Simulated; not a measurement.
# Mo2P2O10, r2SCAN: a self-consistent calculation at fixed positions

Program: an electronic-structure code (development build), plane waves with its own PAW datasets. The cell is disordered. It was generated, and needn't be a real material.

## Input

Lengths are in Å, energies in eV and positions fractional. Keys for the starting density, mixing and convergence are left out.

```yaml
crystal:
  lattice:
    - [6.122537, 0.309057, -0.147451]
    - [0.385899, 5.155131, 1.461499]
    - [0.481939, 0.12565, 5.948556]
  atoms:
    - { symbol: Mo, position: [0.393375, 0.159289, 0.318488] }
    - { symbol: Mo, position: [0.191808, 0.195447, 0.814933] }
    - { symbol: P, position: [0.90099, 0.188834, 0.226913] }
    - { symbol: P, position: [0.566765, 0.502838, 0.557037] }
    - { symbol: O, position: [0.187724, 0.790376, 0.206936] }
    - { symbol: O, position: [0.507158, 0.855075, 0.059194] }
    - { symbol: O, position: [0.847468, 0.53596, 0.785924] }
    - { symbol: O, position: [0.514912, 0.835174, 0.732861] }
    - { symbol: O, position: [0.811945, 0.898157, 0.575462] }
    - { symbol: O, position: [0.21401, 0.719261, 0.557716] }
    - { symbol: O, position: [0.63229, 0.509288, 0.046106] }
    - { symbol: O, position: [0.963079, 0.777686, 0.943865] }
    - { symbol: O, position: [0.870745, 0.705718, 0.300498] }
    - { symbol: O, position: [0.725612, 0.098341, 0.80975] }
kpoints:
  mp_grid: { grid: [3, 4, 3], shift: [0.0, 0.5, 0.0] }
magnetization:
  spin_polarized: false
scf:
  occupations: { method: fermi_dirac }
  lower_state_search: "off"
hamiltonian:
  pseudopotentials: { kind: paw }
  xc: r2scan
basis:
  ecutwfc: 500
```

## Result

- Free energy: -17088.8902 eV per cell, -1220.6350 eV per atom (its zero depends on the PAW datasets)
- Energy extrapolated to zero smearing: -17088.6389 eV per cell
- Valence electrons: 98
- k-points at the start of the run: 18
- Spin: not polarised

Electrons near each atom are the smooth valence density's integral over a sphere (radii in Å: Mo 1.40, P 1.39, O 0.95). The spheres may overlap, only waves up to 11 Å⁻¹ are summed, and the values aren't ionic charges.

| Atom | Electrons |
|---|---|
| Mo 1 | 11.88 |
| Mo 2 | 11.82 |
| P 3 | 3.77 |
| P 4 | 3.82 |
| O 5 | 5.23 |
| O 6 | 5.25 |
| O 7 | 5.27 |
| O 8 | 5.29 |
| O 9 | 5.23 |
| O 10 | 5.29 |
| O 11 | 5.28 |
| O 12 | 5.19 |
| O 13 | 5.23 |
| O 14 | 5.24 |

Long-wave Fourier components of the smooth valence density, as its integral over the cell times exp(-iG·r), in electrons:

| h k l | d, Å | Re | Im |
|---|---|---|---|
| 1 0 0 | 6.090 | -3.12 | 0.27 |
| 0 0 1 | 5.698 | 4.86 | 5.98 |
| 0 1 0 | 5.103 | 11.3 | 8.91 |
| 0 1 1 | 4.515 | 0.68 | -0.89 |
| 1 0 1 | 4.214 | -4.23 | 8.73 |
| 1 1 0 | 4.122 | -12.8 | -1.33 |
| 1 0 -1 | 4.109 | 7.04 | -0.99 |
| 1 1 1 | 3.834 | 4.81 | -14.0 |
| 1 -1 0 | 3.730 | 4.77 | -12.8 |
| 1 -1 -1 | 3.451 | 15.7 | -3.99 |
| 0 1 -1 | 3.345 | -3.48 | -1.24 |
| 2 0 0 | 3.045 | -6.22 | 4.20 |
| 1 1 -1 | 2.998 | -5.80 | -6.79 |
| 0 1 2 | 2.871 | 9.00 | 13.8 |

This state isn't known to be the ground state.
